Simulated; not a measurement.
# Sb2Na4F8, PBE: a self-consistent calculation at fixed positions

Program: an electronic-structure code (development build), plane waves with its own PAW datasets. The cell is a slab in vacuum. It was generated, and needn't be a real material.

## Input

Lengths are in Å, energies in eV and positions fractional. Keys for the starting density, mixing and convergence are left out.

```yaml
crystal:
  lattice:
    - [9.781089, 0.0, 0.0]
    - [0.080233, -3.412201, 0.0]
    - [0.0, 0.0, 13.011331]
  atoms:
    - { symbol: Sb, position: [0.003063, 0.986216, 0.008857] }
    - { symbol: Sb, position: [0.492093, 0.922189, 0.2407] }
    - { symbol: Na, position: [0.18397, 0.44284, 0.203394] }
    - { symbol: Na, position: [0.670121, 0.415306, 0.048966] }
    - { symbol: Na, position: [0.807778, 0.434458, 0.272469] }
    - { symbol: Na, position: [0.317605, 0.388386, 0.434185] }
    - { symbol: F, position: [0.448444, 0.514416, 0.135957] }
    - { symbol: F, position: [0.964688, 0.390905, 0.119179] }
    - { symbol: F, position: [0.555148, 0.338707, 0.345311] }
    - { symbol: F, position: [0.051896, 0.466134, 0.35358] }
    - { symbol: F, position: [0.178206, 0.975144, 0.072726] }
    - { symbol: F, position: [0.683853, 0.95187, 0.180195] }
    - { symbol: F, position: [0.815041, 0.902807, 0.3942] }
    - { symbol: F, position: [0.308174, 0.911971, 0.301041] }
kpoints:
  mp_grid: { grid: [2, 5, 1], shift: [0.0, 0.5, 0.0] }
magnetization:
  spin_polarized: false
scf:
  occupations: { method: methfessel_paxton, width: 0.1509 }
  lower_state_search: "off"
hamiltonian:
  pseudopotentials: { kind: paw }
  xc: pbe
basis:
  ecutwfc: 420
```

## Result

- Free energy: -25383.1388 eV per cell, -1813.0813 eV per atom (its zero depends on the PAW datasets)
- Energy extrapolated to zero smearing: -25383.1402 eV per cell
- Valence electrons: 122
- k-points at the start of the run: 6
- Spin: not polarised

Electrons near each atom are the smooth valence density's integral over a sphere (radii in Å: Sb 1.40, Na 1.40, F 0.96). The spheres may overlap, only waves up to 11 Å⁻¹ are summed, and the values aren't ionic charges.

| Atom | Electrons |
|---|---|
| Sb 1 | 13.24 |
| Sb 2 | 13.40 |
| Na 3 | 8.31 |
| Na 4 | 8.22 |
| Na 5 | 8.31 |
| Na 6 | 8.15 |
| F 7 | 6.74 |
| F 8 | 6.73 |
| F 9 | 6.69 |
| F 10 | 6.60 |
| F 11 | 6.76 |
| F 12 | 6.75 |
| F 13 | 6.58 |
| F 14 | 6.76 |

Long-wave Fourier components of the smooth valence density, as its integral over the cell times exp(-iG·r), in electrons:

| h k l | d, Å | Re | Im |
|---|---|---|---|
| 0 0 1 | 13.011 | 19.6 | -79.9 |
| 1 0 0 | 9.778 | 0.30 | -1.29 |
| 1 0 1 | 7.817 | 12.0 | 15.0 |
| 1 0 -1 | 7.817 | 13.4 | -7.41 |
| 0 0 2 | 6.506 | -10.9 | -3.81 |
| 1 0 2 | 5.416 | 21.9 | -0.28 |
| 1 0 -2 | 5.416 | 21.3 | -0.87 |
| 2 0 0 | 4.889 | 6.71 | -2.79 |
| 2 0 1 | 4.577 | 13.1 | -17.1 |
| 2 0 -1 | 4.577 | 13.5 | -15.0 |
| 0 0 3 | 4.337 | 14.6 | -11.4 |
| 1 0 3 | 3.965 | 12.1 | -5.35 |
| 1 0 -3 | 3.965 | 14.5 | 16.9 |
| 2 0 2 | 3.909 | -9.55 | -7.15 |

This state isn't known to be the ground state.
